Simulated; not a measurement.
# Pt4Cd4Sr4, PBE: a self-consistent calculation at fixed positions

Program: an electronic-structure code (development build), plane waves with its own PAW datasets. The cell is strained, with displaced atoms. It was generated, and needn't be a real material.

## Input

Lengths are in Å, energies in eV and positions fractional. Keys for the starting density, mixing and convergence are left out.

```yaml
crystal:
  lattice:
    - [7.740156, 0.144428, -0.157522]
    - [0.08537, 4.519027, 0.064915]
    - [-0.179639, 0.125241, 8.913305]
  atoms:
    - { symbol: Pt, position: [0.268401, 0.255046, 0.381935] }
    - { symbol: Pt, position: [0.225571, 0.741694, 0.883316] }
    - { symbol: Pt, position: [0.772457, 0.250563, 0.121358] }
    - { symbol: Pt, position: [0.739376, 0.714, 0.614165] }
    - { symbol: Cd, position: [0.149122, 0.247081, 0.064501] }
    - { symbol: Cd, position: [0.35845, 0.753805, 0.565949] }
    - { symbol: Cd, position: [0.637164, 0.252306, 0.433314] }
    - { symbol: Cd, position: [0.861274, 0.746835, 0.931062] }
    - { symbol: Sr, position: [0.012354, 0.25375, 0.676859] }
    - { symbol: Sr, position: [0.470241, 0.733998, 0.173236] }
    - { symbol: Sr, position: [0.531808, 0.251968, 0.806515] }
    - { symbol: Sr, position: [0.974763, 0.748354, 0.319704] }
kpoints:
  mp_grid: { grid: [3, 4, 2], shift: [0.0, 0.5, 0.5] }
magnetization:
  spin_polarized: false
scf:
  occupations: { method: cold, width: 0.021 }
  lower_state_search: "off"
hamiltonian:
  pseudopotentials: { kind: paw }
  xc: pbe
basis:
  ecutwfc: 420
```

## Result

- Free energy: -97294.6880 eV per cell, -8107.8907 eV per atom (its zero depends on the PAW datasets)
- Energy extrapolated to zero smearing: -97294.6881 eV per cell
- Valence electrons: 192
- k-points at the start of the run: 12
- Spin: not polarised

Electrons near each atom are the smooth valence density's integral over a sphere (radii in Å: Pt 1.40, Cd 1.40, Sr 1.40). The spheres may overlap, only waves up to 11 Å⁻¹ are summed, and the values aren't ionic charges.

| Atom | Electrons |
|---|---|
| Pt 1 | 16.89 |
| Pt 2 | 16.89 |
| Pt 3 | 16.87 |
| Pt 4 | 16.92 |
| Cd 5 | 18.75 |
| Cd 6 | 18.74 |
| Cd 7 | 18.76 |
| Cd 8 | 18.74 |
| Sr 9 | 8.07 |
| Sr 10 | 8.04 |
| Sr 11 | 8.03 |
| Sr 12 | 8.05 |

Long-wave Fourier components of the smooth valence density, as its integral over the cell times exp(-iG·r), in electrons:

| h k l | d, Å | Re | Im |
|---|---|---|---|
| 0 0 1 | 8.905 | -0.95 | 0.10 |
| 1 0 0 | 7.731 | 1.22 | -0.18 |
| 1 0 -1 | 5.961 | 34.7 | -2.60 |
| 1 0 1 | 5.722 | 32.3 | -0.39 |
| 0 1 0 | 4.515 | -5.37 | -0.42 |
| 0 0 2 | 4.452 | 32.2 | -0.60 |
| 0 1 1 | 4.076 | -38.1 | -0.85 |
| 0 1 -1 | 3.980 | 41.2 | 2.66 |
| 1 1 0 | 3.966 | 1.00 | -0.86 |
| 1 0 -2 | 3.929 | -14.1 | -2.89 |
| 2 0 0 | 3.866 | -41.8 | 2.09 |
| 1 -1 0 | 3.835 | -0.01 | -4.65 |
| 1 0 2 | 3.791 | 13.4 | -0.94 |
| 1 1 1 | 3.629 | -2.98 | 1.75 |

This state isn't known to be the ground state.
